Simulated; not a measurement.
# FLu, r2SCAN: a self-consistent calculation at fixed positions

Program: an electronic-structure code (development build), plane waves with its own PAW datasets. The cell is a known structure type with other elements put in, at an estimated volume. It was generated, and needn't be a real material.

## Input

Lengths are in Å, energies in eV and positions fractional. Keys for the starting density, mixing and convergence are left out.

```yaml
crystal:
  lattice:
    - [0.0, 2.496742, 2.496742]
    - [2.496742, 0.0, 2.496742]
    - [2.496742, 2.496742, 0.0]
  atoms:
    - { symbol: F, position: [0.5, 0.5, 0.5] }
    - { symbol: Lu, position: [0.0, 0.0, 0.0] }
kpoints:
  mp_grid: { grid: [6, 6, 6], shift: [0.0, 0.0, 0.0] }
magnetization:
  spin_polarized: false
scf:
  occupations: { method: fermi_dirac }
  lower_state_search: "off"
hamiltonian:
  pseudopotentials: { kind: paw }
  xc: r2scan
basis:
  ecutwfc: 500
```

## Result

- Free energy: -15554.3473 eV per cell, -7777.1736 eV per atom (its zero depends on the PAW datasets)
- Energy extrapolated to zero smearing: -15554.3206 eV per cell
- Valence electrons: 32
- k-points at the start of the run: 16
- Spin: not polarised

Electrons near each atom are the smooth valence density's integral over a sphere (radii in Å: F 0.96, Lu 1.40). The spheres may overlap, only waves up to 11 Å⁻¹ are summed, and the values aren't ionic charges.

| Atom | Electrons |
|---|---|
| F 1 | 6.74 |
| Lu 2 | 22.93 |

Long-wave Fourier components of the smooth valence density, as its integral over the cell times exp(-iG·r), in electrons:

| h k l | d, Å | Re | Im |
|---|---|---|---|
| 0 0 1 | 2.883 | 11.5 | 0.00 |
| 0 1 0 | 2.883 | 11.5 | 0.00 |
| 1 0 0 | 2.883 | 11.5 | 0.00 |
| 1 1 1 | 2.883 | 11.5 | 0.00 |
| 0 1 1 | 2.497 | 20.0 | 0.00 |
| 1 0 1 | 2.497 | 20.0 | 0.00 |
| 1 1 0 | 2.497 | 20.0 | 0.00 |
| 0 1 -1 | 1.766 | 14.4 | 0.00 |
| 1 0 -1 | 1.766 | 14.4 | 0.00 |
| 1 1 2 | 1.766 | 14.4 | 0.00 |
| 1 2 1 | 1.766 | 14.4 | 0.00 |
| 1 -1 0 | 1.766 | 14.4 | 0.00 |
| 2 1 1 | 1.766 | 14.4 | 0.00 |
| 0 1 2 | 1.506 | 5.92 | 0.00 |

This state isn't known to be the ground state.
